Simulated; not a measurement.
# Mn4Ti4O12, a composed functional: a self-consistent calculation at fixed positions

Program: an electronic-structure code (development build), plane waves with its own PAW datasets. The cell is strained, with displaced atoms. It was generated, and needn't be a real material.

## Input

Lengths are in Å, energies in eV and positions fractional. Keys for the starting density, mixing and convergence are left out.

```yaml
crystal:
  lattice:
    - [7.761278, 4.501812, 0.088474]
    - [-2.568566, 4.469722, -0.019995]
    - [0.040982, -2.977544, 4.700592]
  atoms:
    - { symbol: Mn, position: [0.166713, 0.554348, 0.083865], spin: 4.5 }
    - { symbol: Mn, position: [0.671801, 0.03594, 0.073949], spin: 4.5 }
    - { symbol: Mn, position: [0.307628, 0.965205, 0.923067], spin: 4.5 }
    - { symbol: Mn, position: [0.814004, 0.443194, 0.921504], spin: -4.5 }
    - { symbol: Ti, position: [0.076463, 0.258818, 0.457565], spin: -1.0 }
    - { symbol: Ti, position: [0.595542, 0.721414, 0.433681], spin: 1.0 }
    - { symbol: Ti, position: [0.433689, 0.32034, 0.578983], spin: -1.0 }
    - { symbol: Ti, position: [0.924641, 0.738199, 0.518527], spin: -1.0 }
    - { symbol: O, position: [0.288342, 0.210204, 0.748918] }
    - { symbol: O, position: [0.758048, 0.742554, 0.725781] }
    - { symbol: O, position: [0.094871, 0.663976, 0.72494] }
    - { symbol: O, position: [0.600105, 0.193739, 0.736647] }
    - { symbol: O, position: [0.472024, 0.718802, 0.717184] }
    - { symbol: O, position: [0.972002, 0.199229, 0.752114] }
    - { symbol: O, position: [0.210025, 0.274687, 0.270144] }
    - { symbol: O, position: [0.713851, 0.766053, 0.248132] }
    - { symbol: O, position: [0.383165, 0.836462, 0.268025] }
    - { symbol: O, position: [0.89161, 0.349325, 0.287846] }
    - { symbol: O, position: [0.025881, 0.817309, 0.282232] }
    - { symbol: O, position: [0.522601, 0.311145, 0.296841] }
kpoints:
  mp_grid: { grid: [2, 4, 4], shift: [0.5, 0.0, 0.0] }
magnetization:
  spin_polarized: true
scf:
  occupations: { method: fermi_dirac }
hamiltonian:
  pseudopotentials: { kind: paw }
  xc: { exchange: rpbe, correlation: pbe }
basis:
  ecutwfc: 420
```

## Result

- Free energy: -32476.2032 eV per cell, -1623.8102 eV per atom (its zero depends on the PAW datasets)
- Energy extrapolated to zero smearing: -32476.1835 eV per cell
- Valence electrons: 180
- k-points at the start of the run: 16
- Spin: collinear
- Total spin moment of the cell: about 10.0 μB

Electrons near each atom are the smooth valence density's integral over a sphere (radii in Å: Mn 1.40, Ti 1.40, O 0.95). The spheres may overlap, only waves up to 11 Å⁻¹ are summed, and the values aren't ionic charges. The spin moments are the program's own, from other spheres that don't overlap.

| Atom | Electrons | Spin moment, μB |
|---|---|---|
| Mn 1 | 14.28 | 3.81 |
| Mn 2 | 14.22 | 3.91 |
| Mn 3 | 14.35 | 3.70 |
| Mn 4 | 14.30 | -3.82 |
| Ti 5 | 12.15 | 0.11 |
| Ti 6 | 12.24 | 0.05 |
| Ti 7 | 12.12 | 0.09 |
| Ti 8 | 12.29 | 0.11 |
| O 9 | 5.72 | 0.06 |
| O 10 | 5.76 | 0.01 |
| O 11 | 5.83 | 0.02 |
| O 12 | 5.77 | -0.01 |
| O 13 | 5.77 | 0.05 |
| O 14 | 5.70 | -0.01 |
| O 15 | 5.76 | 0.03 |
| O 16 | 5.85 | 0.01 |
| O 17 | 5.66 | 0.06 |
| O 18 | 5.86 | 0.00 |
| O 19 | 5.76 | 0.00 |
| O 20 | 5.77 | 0.04 |

Long-wave Fourier components of the smooth valence density, as its integral over the cell times exp(-iG·r), in electrons:

| h k l | d, Å | Re | Im |
|---|---|---|---|
| 1 0 0 | 8.599 | 0.61 | 1.61 |
| 1 0 -1 | 4.736 | -1.66 | 2.14 |
| 0 0 1 | 4.705 | 0.68 | -0.48 |
| 0 1 -1 | 4.536 | 1.80 | -2.75 |
| 0 1 0 | 4.506 | -5.44 | 0.54 |
| 2 0 0 | 4.300 | -4.69 | -6.43 |
| 1 1 -1 | 4.264 | -3.83 | -4.75 |
| 1 -1 0 | 4.234 | -8.05 | -2.65 |
| 1 -1 1 | 3.800 | -25.1 | -0.01 |
| 1 1 0 | 3.786 | -26.9 | -1.73 |
| 2 0 -1 | 3.752 | -25.1 | -1.66 |
| 1 0 1 | 3.706 | 0.39 | -4.40 |
| 2 1 -1 | 3.363 | 3.49 | 2.03 |
| 2 -1 0 | 3.345 | -8.40 | 2.19 |

A later search on this cell and these settings reached a state 6.1 meV per atom lower, so the state above isn't the ground state.
